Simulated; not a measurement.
# C2Rb2Pt, a composed functional: a self-consistent calculation at fixed positions

Program: an electronic-structure code (development build), plane waves with its own PAW datasets. The cell is a known structure type with other elements put in, at an estimated volume. It was generated, and needn't be a real material.

## Input

Lengths are in Å, energies in eV and positions fractional. Keys for the starting density, mixing and convergence are left out.

```yaml
crystal:
  lattice:
    - [5.58117, 0.0, 0.0]
    - [-2.790585, 4.833436, 0.0]
    - [0.0, 0.0, 5.183953]
  atoms:
    - { symbol: C, position: [0.0, 0.0, 0.3795] }
    - { symbol: C, position: [0.0, 0.0, 0.6205] }
    - { symbol: Rb, position: [0.3333, 0.6667, 0.2683] }
    - { symbol: Rb, position: [0.6667, 0.3333, 0.7317] }
    - { symbol: Pt, position: [0.0, 0.0, 0.0] }
kpoints:
  mp_grid: { grid: [4, 4, 4], shift: [0.0, 0.0, 0.5] }
magnetization:
  spin_polarized: false
scf:
  occupations: { method: fermi_dirac }
  lower_state_search: "off"
hamiltonian:
  pseudopotentials: { kind: paw }
  xc: { exchange: r2scan, correlation: pbe }
basis:
  ecutwfc: 500
```

## Result

- Free energy: -19594.1173 eV per cell, -3918.8235 eV per atom (its zero depends on the PAW datasets)
- Energy extrapolated to zero smearing: -19594.1173 eV per cell
- Valence electrons: 44
- k-points at the start of the run: 20
- Spin: not polarised

Electrons near each atom are the smooth valence density's integral over a sphere (radii in Å: C 1.06, Rb 1.40, Pt 1.40). The spheres may overlap, only waves up to 11 Å⁻¹ are summed, and the values aren't ionic charges.

| Atom | Electrons |
|---|---|
| C 1 | 4.39 |
| C 2 | 4.39 |
| Rb 3 | 7.47 |
| Rb 4 | 7.47 |
| Pt 5 | 17.32 |

Long-wave Fourier components of the smooth valence density, as its integral over the cell times exp(-iG·r), in electrons:

| h k l | d, Å | Re | Im |
|---|---|---|---|
| 0 0 1 | 5.184 | 8.75 | 0.00 |
| 1 0 0 | 4.833 | 15.2 | 0.00 |
| 0 1 0 | 4.833 | 15.2 | 0.00 |
| 1 -1 0 | 4.833 | 15.2 | 0.00 |
| 0 1 1 | 3.535 | 17.7 | 0.00 |
| 0 1 -1 | 3.535 | 0.36 | 0.00 |
| 1 0 1 | 3.535 | 0.36 | 0.00 |
| 1 0 -1 | 3.535 | 17.7 | 0.00 |
| 1 -1 1 | 3.535 | 17.7 | 0.00 |
| 1 -1 -1 | 3.535 | 0.36 | 0.00 |
| 1 1 0 | 2.791 | 21.8 | 0.00 |
| 2 -1 0 | 2.791 | 21.8 | 0.00 |
| 1 -2 0 | 2.791 | 21.8 | 0.00 |
| 0 0 2 | 2.592 | 3.12 | 0.00 |

This state isn't known to be the ground state.
